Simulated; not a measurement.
# Cu2F6K2, PBE +U: a self-consistent calculation at fixed positions

Program: an electronic-structure code (development build), plane waves with its own PAW datasets. The cell is a known structure type with other elements put in, at an estimated volume. It was generated, and needn't be a real material.

## Input

Lengths are in Å, energies in eV and positions fractional. Keys for the starting density, mixing and convergence are left out.

```yaml
crystal:
  lattice:
    - [4.129665, 0.0, 4.129665]
    - [0.0, 4.129665, 0.0]
    - [4.129665, 0.0, -4.129665]
  atoms:
    - { symbol: Cu, position: [0.0, 0.5, 0.5], spin: 1.0 }
    - { symbol: Cu, position: [0.5, 0.5, 0.0], spin: -1.0 }
    - { symbol: F, position: [0.25, 0.5, 0.25] }
    - { symbol: F, position: [0.75, 0.5, 0.75] }
    - { symbol: F, position: [0.25, 0.5, 0.75] }
    - { symbol: F, position: [0.75, 0.5, 0.25] }
    - { symbol: F, position: [0.0, 0.0, 0.5] }
    - { symbol: F, position: [0.5, 0.0, 0.0] }
    - { symbol: K, position: [0.0, 0.0, 0.0] }
    - { symbol: K, position: [0.5, 0.0, 0.5] }
kpoints:
  mp_grid: { grid: [3, 4, 3], shift: [0.5, 0.5, 0.5] }
magnetization:
  spin_polarized: true
scf:
  occupations: { method: methfessel_paxton, width: 0.0416 }
hamiltonian:
  pseudopotentials: { kind: paw }
  xc: pbe
  hubbard:
    projectors: all-electron-ortho-atomic
    sites: [{ species: Cu, l: d, u_eff: 6.73 }]
basis:
  ecutwfc: 420
```

## Result

- Free energy: -21178.0298 eV per cell, -2117.8030 eV per atom (its zero depends on the PAW datasets)
- Energy extrapolated to zero smearing: -21178.0298 eV per cell
- Valence electrons: 98
- k-points at the start of the run: 18 (the crystal's symmetry wasn't imposed)
- Spin: collinear
- Total spin moment of the cell: about 0.0 μB

Electrons near each atom are the smooth valence density's integral over a sphere (radii in Å: Cu 1.40, F 0.96, K 1.40). The spheres may overlap, only waves up to 11 Å⁻¹ are summed, and the values aren't ionic charges. The spin moments are the program's own, from other spheres that don't overlap.

| Atom | Electrons | Spin moment, μB |
|---|---|---|
| Cu 1 | 18.37 | 0.82 |
| Cu 2 | 18.37 | -0.82 |
| F 3 | 6.70 | 0.04 |
| F 4 | 6.70 | 0.04 |
| F 5 | 6.70 | -0.04 |
| F 6 | 6.70 | -0.04 |
| F 7 | 6.70 | 0.02 |
| F 8 | 6.70 | -0.02 |
| K 9 | 7.83 | 0.00 |
| K 10 | 7.83 | 0.00 |

Long-wave Fourier components of the smooth valence density, as the integral over the cell of the density times exp(-iG·r), in electrons:

| h k l | d, Å | Re | Im |
|---|---|---|---|
| 0 1 0 | 4.130 | -31.7 | 0.00 |
| 1 0 1 | 4.130 | -31.8 | 0.00 |
| 1 0 -1 | 4.130 | -31.8 | 0.00 |
| 0 0 2 | 2.920 | 27.3 | 0.00 |
| 1 1 1 | 2.920 | 27.3 | 0.00 |
| 1 1 -1 | 2.920 | 27.3 | 0.00 |
| 1 -1 1 | 2.920 | 27.3 | 0.00 |
| 1 -1 -1 | 2.920 | 27.3 | 0.00 |
| 2 0 0 | 2.920 | 27.3 | 0.00 |
| 1 0 2 | 2.612 | -0.08 | 0.00 |
| 1 0 -2 | 2.612 | 0.08 | 0.00 |
| 2 0 1 | 2.612 | 0.08 | 0.00 |
| 2 0 -1 | 2.612 | -0.08 | 0.00 |
| 0 1 2 | 2.384 | 10.6 | 0.00 |

This state isn't known to be the ground state.
